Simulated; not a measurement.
# O4Se5Ga, r2SCAN: a self-consistent calculation at fixed positions

Program: an electronic-structure code (development build), plane waves with its own PAW datasets. The system is an isolated atom, molecule or cluster in a periodic box.

## Input

Lengths are in Å, energies in eV and positions fractional. Keys for the starting density, mixing and convergence are left out.

```yaml
crystal:
  lattice:
    - [13.38327, 0.0, 0.0]
    - [0.0, 13.453995, 0.0]
    - [0.0, 0.0, 13.527179]
  atoms:
    - { symbol: O, position: [0.335619413, 0.484123515, 0.46909447] }
    - { symbol: Se, position: [0.473068984, 0.419948764, 0.332048912] }
    - { symbol: Se, position: [0.43299731, 0.333855112, 0.585234835] }
    - { symbol: Ga, position: [0.502105138, 0.513285004, 0.501761599] }
    - { symbol: O, position: [0.447633881, 0.618092847, 0.391276542] }
    - { symbol: O, position: [0.524637156, 0.666144888, 0.55727581] }
    - { symbol: Se, position: [0.636944113, 0.370528291, 0.486811555] }
    - { symbol: Se, position: [0.664380587, 0.592347669, 0.416783808] }
    - { symbol: O, position: [0.405757404, 0.530940576, 0.644941568] }
    - { symbol: Se, position: [0.619593013, 0.510490054, 0.667951088] }
kpoints:
  mp_grid: { grid: [1, 1, 1], shift: [0.0, 0.0, 0.0] }
magnetization:
  spin_polarized: false
scf:
  occupations: { method: fermi_dirac }
  lower_state_search: "off"
hamiltonian:
  pseudopotentials: { kind: paw }
  xc: r2scan
basis:
  ecutwfc: 500
```

## Result

- Free energy: -33427.3619 eV per cell, -3342.7362 eV per atom (its zero depends on the PAW datasets)
- Energy extrapolated to zero smearing: -33426.8910 eV per cell
- Valence electrons: 117
- k-points at the start of the run: 1
- Spin: not polarised

Electrons near each atom are the smooth valence density's integral over a sphere (radii in Å: O 0.95, Se 1.40, Ga 1.40). The spheres may overlap, only waves up to 11 Å⁻¹ are summed, and the values aren't ionic charges.

| Atom | Electrons |
|---|---|
| O 1 | 5.19 |
| Se 2 | 14.53 |
| Se 3 | 14.47 |
| Ga 4 | 11.85 |
| O 5 | 5.22 |
| O 6 | 5.21 |
| Se 7 | 14.57 |
| Se 8 | 14.53 |
| O 9 | 5.18 |
| Se 10 | 14.50 |

Long-wave Fourier components of the smooth valence density, as its integral over the cell times exp(-iG·r), in electrons:

| h k l | d, Å | Re | Im |
|---|---|---|---|
| 0 0 1 | 13.527 | -90.1 | 0.96 |
| 0 1 0 | 13.454 | -92.5 | -11.7 |
| 1 0 0 | 13.383 | -91.2 | 17.3 |
| 0 1 1 | 9.539 | 72.2 | 8.90 |
| 0 1 -1 | 9.539 | 67.3 | 9.28 |
| 1 0 1 | 9.514 | 68.8 | -14.7 |
| 1 0 -1 | 9.514 | 70.0 | -12.8 |
| 1 1 0 | 9.488 | 66.1 | -3.84 |
| 1 -1 0 | 9.488 | 77.0 | -25.5 |
| 1 1 1 | 7.768 | -47.9 | 3.07 |
| 1 1 -1 | 7.768 | -52.0 | 3.24 |
| 1 -1 1 | 7.768 | -53.3 | 18.3 |
| 1 -1 -1 | 7.768 | -59.7 | 19.0 |
| 0 0 2 | 6.764 | 34.7 | 0.45 |

This state isn't known to be the ground state.
